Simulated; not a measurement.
# CsEuCl3NaBa2ReO6, PBEsol: a self-consistent calculation at fixed positions

Program: an electronic-structure code (development build), plane waves with its own PAW datasets. The cell is a stack of two films. It was generated, and needn't be a real material.

## Input

Lengths are in Å, energies in eV and positions fractional. Keys for the starting density, mixing and convergence are left out.

```yaml
crystal:
  lattice:
    - [5.675839, -0.105959, 0.014367]
    - [-0.105673, 5.964062, 0.09893]
    - [0.026156, 0.180594, 10.849314]
  atoms:
    - { symbol: Cs, position: [0.931729, 0.493102, 0.36579] }
    - { symbol: Eu, position: [0.49585, 0.020763, 0.126174] }
    - { symbol: Cl, position: [0.912304, 0.016962, 0.129429] }
    - { symbol: Cl, position: [0.445805, 0.503536, 0.124222] }
    - { symbol: Cl, position: [0.478276, 0.017645, 0.396203] }
    - { symbol: Na, position: [0.234811, 0.895713, 0.667275] }
    - { symbol: Ba, position: [0.699762, 0.914108, 0.864874] }
    - { symbol: Ba, position: [0.244472, 0.441651, 0.858836] }
    - { symbol: Re, position: [0.737371, 0.453231, 0.669712] }
    - { symbol: O, position: [0.714696, 0.454508, 0.825682] }
    - { symbol: O, position: [0.933316, 0.678531, 0.646804] }
    - { symbol: O, position: [0.232969, 0.899567, 0.885622] }
    - { symbol: O, position: [0.47916, 0.200815, 0.65342] }
    - { symbol: O, position: [0.471079, 0.675666, 0.655761] }
    - { symbol: O, position: [0.950194, 0.202605, 0.67421] }
kpoints:
  mp_grid: { grid: [3, 3, 2], shift: [0.0, 0.5, 0.0] }
magnetization:
  spin_polarized: false
scf:
  occupations: { method: gaussian, width: 0.2698 }
  lower_state_search: "off"
hamiltonian:
  pseudopotentials: { kind: paw }
  xc: pbesol
basis:
  ecutwfc: 420
```

## Result

- Free energy: -44740.3384 eV per cell, -2982.6892 eV per atom (its zero depends on the PAW datasets)
- Energy extrapolated to zero smearing: -44739.7869 eV per cell
- Valence electrons: 127
- k-points at the start of the run: 10
- Spin: not polarised

Electrons near each atom are the smooth valence density's integral over a sphere (radii in Å: Cs 1.40, Eu 1.40, Cl 1.28, Na 1.40, Ba 1.40, Re 1.40, O 0.95). The spheres may overlap, only waves up to 11 Å⁻¹ are summed, and the values aren't ionic charges.

| Atom | Electrons |
|---|---|
| Cs 1 | 6.67 |
| Eu 2 | 14.86 |
| Cl 3 | 6.31 |
| Cl 4 | 6.19 |
| Cl 5 | 6.13 |
| Na 6 | 8.85 |
| Ba 7 | 7.37 |
| Ba 8 | 7.35 |
| Re 9 | 14.98 |
| O 10 | 5.84 |
| O 11 | 5.77 |
| O 12 | 5.47 |
| O 13 | 5.50 |
| O 14 | 5.58 |
| O 15 | 5.55 |

Long-wave Fourier components of the smooth valence density, as its integral over the cell times exp(-iG·r), in electrons:

| h k l | d, Å | Re | Im |
|---|---|---|---|
| 0 0 1 | 10.845 | 4.40 | 31.7 |
| 0 1 0 | 5.959 | 5.46 | 0.36 |
| 1 0 0 | 5.673 | -18.2 | 8.11 |
| 0 0 2 | 5.422 | -23.6 | -27.3 |
| 0 1 1 | 5.297 | 9.10 | -15.7 |
| 0 1 -1 | 5.150 | 16.8 | 17.0 |
| 1 0 1 | 5.039 | -13.0 | 1.46 |
| 1 0 -1 | 5.015 | -5.54 | -11.8 |
| 1 -1 0 | 4.186 | -18.7 | -15.9 |
| 0 1 2 | 4.079 | 5.03 | -4.82 |
| 1 1 0 | 4.036 | -3.17 | -12.7 |
| 0 1 -2 | 3.945 | 9.97 | 9.18 |
| 1 0 2 | 3.931 | 3.43 | 4.77 |
| 1 -1 -1 | 3.930 | -7.10 | 9.47 |

This state isn't known to be the ground state.
